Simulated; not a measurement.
# H2TiSb2Te4Sn, r2SCAN: a self-consistent calculation at fixed positions

Program: an electronic-structure code (development build), plane waves with its own PAW datasets. The cell is a stack of two films. It was generated, and needn't be a real material.

## Input

Lengths are in Å, energies in eV and positions fractional. Keys for the starting density, mixing and convergence are left out.

```yaml
crystal:
  lattice:
    - [3.62872, -0.027843, 0.014228]
    - [-1.747079, -3.215273, -0.025885]
    - [0.081898, 0.124935, 21.130979]
  atoms:
    - { symbol: H, position: [0.896578, 0.967379, 0.063531] }
    - { symbol: H, position: [0.240167, 0.502898, 0.015838] }
    - { symbol: Ti, position: [0.532207, 0.098484, 0.042558] }
    - { symbol: Sb, position: [0.52508, 0.592353, 0.692741] }
    - { symbol: Sb, position: [0.135699, 0.81416, 0.16718] }
    - { symbol: Te, position: [0.880155, 0.170419, 0.807496] }
    - { symbol: Te, position: [0.255069, 0.88342, 0.916244] }
    - { symbol: Sn, position: [0.861927, 0.286273, 0.425983] }
    - { symbol: Te, position: [0.539941, 0.525912, 0.301392] }
    - { symbol: Te, position: [0.200238, 0.911354, 0.562574] }
kpoints:
  mp_grid: { grid: [6, 6, 1], shift: [0.5, 0.0, 0.5] }
magnetization:
  spin_polarized: false
scf:
  occupations: { method: methfessel_paxton, width: 0.0586 }
  lower_state_search: "off"
hamiltonian:
  pseudopotentials: { kind: paw }
  xc: r2scan
basis:
  ecutwfc: 500
```

## Result

- Free energy: -49549.1671 eV per cell, -4954.9167 eV per atom (its zero depends on the PAW datasets)
- Energy extrapolated to zero smearing: -49549.1667 eV per cell
- Valence electrons: 122
- k-points at the start of the run: 18
- Spin: not polarised

Electrons near each atom are the smooth valence density's integral over a sphere (radii in Å: H 0.66, Ti 1.40, Sb 1.40, Te 1.40, Sn 1.40). The spheres may overlap, only waves up to 11 Å⁻¹ are summed, and the values aren't ionic charges.

| Atom | Electrons |
|---|---|
| H 1 | 0.70 |
| H 2 | 0.62 |
| Ti 3 | 10.67 |
| Sb 4 | 12.84 |
| Sb 5 | 12.87 |
| Te 6 | 13.99 |
| Te 7 | 14.03 |
| Sn 8 | 11.97 |
| Te 9 | 13.92 |
| Te 10 | 13.90 |

Long-wave Fourier components of the smooth valence density, as its integral over the cell times exp(-iG·r), in electrons:

| h k l | d, Å | Re | Im |
|---|---|---|---|
| 0 0 1 | 21.129 | 2.77 | 4.98 |
| 0 0 2 | 10.565 | -3.82 | 3.91 |
| 0 0 3 | 7.043 | -1.48 | 1.76 |
| 0 0 4 | 5.282 | -3.53 | -3.71 |
| 0 0 5 | 4.226 | -1.80 | 4.32 |
| 0 0 6 | 3.522 | -1.74 | -3.26 |
| 0 1 0 | 3.228 | 11.0 | 5.98 |
| 1 0 0 | 3.202 | -3.94 | -7.93 |
| 0 1 -1 | 3.197 | 13.5 | -5.91 |
| 0 1 1 | 3.186 | 17.7 | 12.2 |
| 1 0 1 | 3.166 | -2.22 | -4.74 |
| 1 0 -1 | 3.165 | -3.28 | -9.11 |
| 1 -1 0 | 3.124 | -11.2 | -10.5 |
| 0 1 -2 | 3.098 | 3.70 | 0.89 |

This state isn't known to be the ground state.
